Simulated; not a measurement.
# HfLi2F6, a composed functional: a self-consistent calculation at fixed positions

Program: an electronic-structure code (development build), plane waves with its own PAW datasets. The cell is a known structure type with other elements put in, at an estimated volume, with no exact symmetry. It was generated, and needn't be a real material.

## Input

Lengths are in Å, energies in eV and positions fractional. Keys for the starting density, mixing and convergence are left out.

```yaml
crystal:
  lattice:
    - [2.45529775, 4.26893579, -0.02576578]
    - [-2.49211685, 4.29019355, -0.04192332]
    - [0.01508596, -0.03648853, 4.5838535]
  atoms:
    - { symbol: Hf, position: [0.993046, 0.000443, 0.994665] }
    - { symbol: Li, position: [0.326078, 0.372696, 0.491618] }
    - { symbol: Li, position: [0.6577, 0.653458, 0.492463] }
    - { symbol: F, position: [0.039249, 0.301624, 0.259202] }
    - { symbol: F, position: [0.684306, 0.01177, 0.273894] }
    - { symbol: F, position: [0.343875, 0.656034, 0.262533] }
    - { symbol: F, position: [0.671313, 0.318329, 0.759912] }
    - { symbol: F, position: [0.349747, 0.991946, 0.719729] }
    - { symbol: F, position: [0.994859, 0.686353, 0.763027] }
kpoints:
  mp_grid: { grid: [4, 4, 4], shift: [0.0, 0.5, 0.0] }
magnetization:
  spin_polarized: false
scf:
  occupations: { method: gaussian, width: 0.0252 }
  lower_state_search: "off"
hamiltonian:
  pseudopotentials: { kind: paw }
  xc:
    exchange: { pbe: { weight: 1.0, kappa: 1.153, mu: 0.1526 } }
    correlation: pbesol
basis:
  ecutwfc: 420
```

## Result

- Free energy: -20890.7569 eV per cell, -2321.1952 eV per atom (its zero depends on the PAW datasets)
- Energy extrapolated to zero smearing: -20890.7569 eV per cell
- Valence electrons: 74
- k-points at the start of the run: 32
- Spin: not polarised

Electrons near each atom are the smooth valence density's integral over a sphere (radii in Å: Hf 1.40, Li 1.40, F 0.96). The spheres may overlap, only waves up to 11 Å⁻¹ are summed, and the values aren't ionic charges.

| Atom | Electrons |
|---|---|
| Hf 1 | 24.67 |
| Li 2 | 3.91 |
| Li 3 | 3.62 |
| F 4 | 6.77 |
| F 5 | 6.76 |
| F 6 | 6.77 |
| F 7 | 6.79 |
| F 8 | 6.73 |
| F 9 | 6.82 |

Long-wave Fourier components of the smooth valence density, as its integral over the cell times exp(-iG·r), in electrons:

| h k l | d, Å | Re | Im |
|---|---|---|---|
| 0 0 1 | 4.583 | 14.5 | 0.39 |
| 0 1 0 | 4.299 | 19.9 | -0.65 |
| 1 1 0 | 4.279 | 20.0 | 2.33 |
| 1 0 0 | 4.267 | 18.0 | 0.35 |
| 0 1 -1 | 3.157 | 19.7 | -1.35 |
| 1 1 -1 | 3.153 | 20.1 | 1.37 |
| 1 0 -1 | 3.127 | 22.4 | 1.49 |
| 1 0 1 | 3.120 | 19.2 | 2.04 |
| 0 1 1 | 3.115 | 16.8 | 0.94 |
| 1 1 1 | 3.103 | 19.3 | 1.66 |
| 1 2 0 | 2.480 | 3.76 | 0.41 |
| 1 -1 0 | 2.474 | 6.14 | 2.63 |
| 2 1 0 | 2.462 | 2.04 | 3.68 |
| 0 0 2 | 2.292 | -9.45 | 3.51 |

This state isn't known to be the ground state.
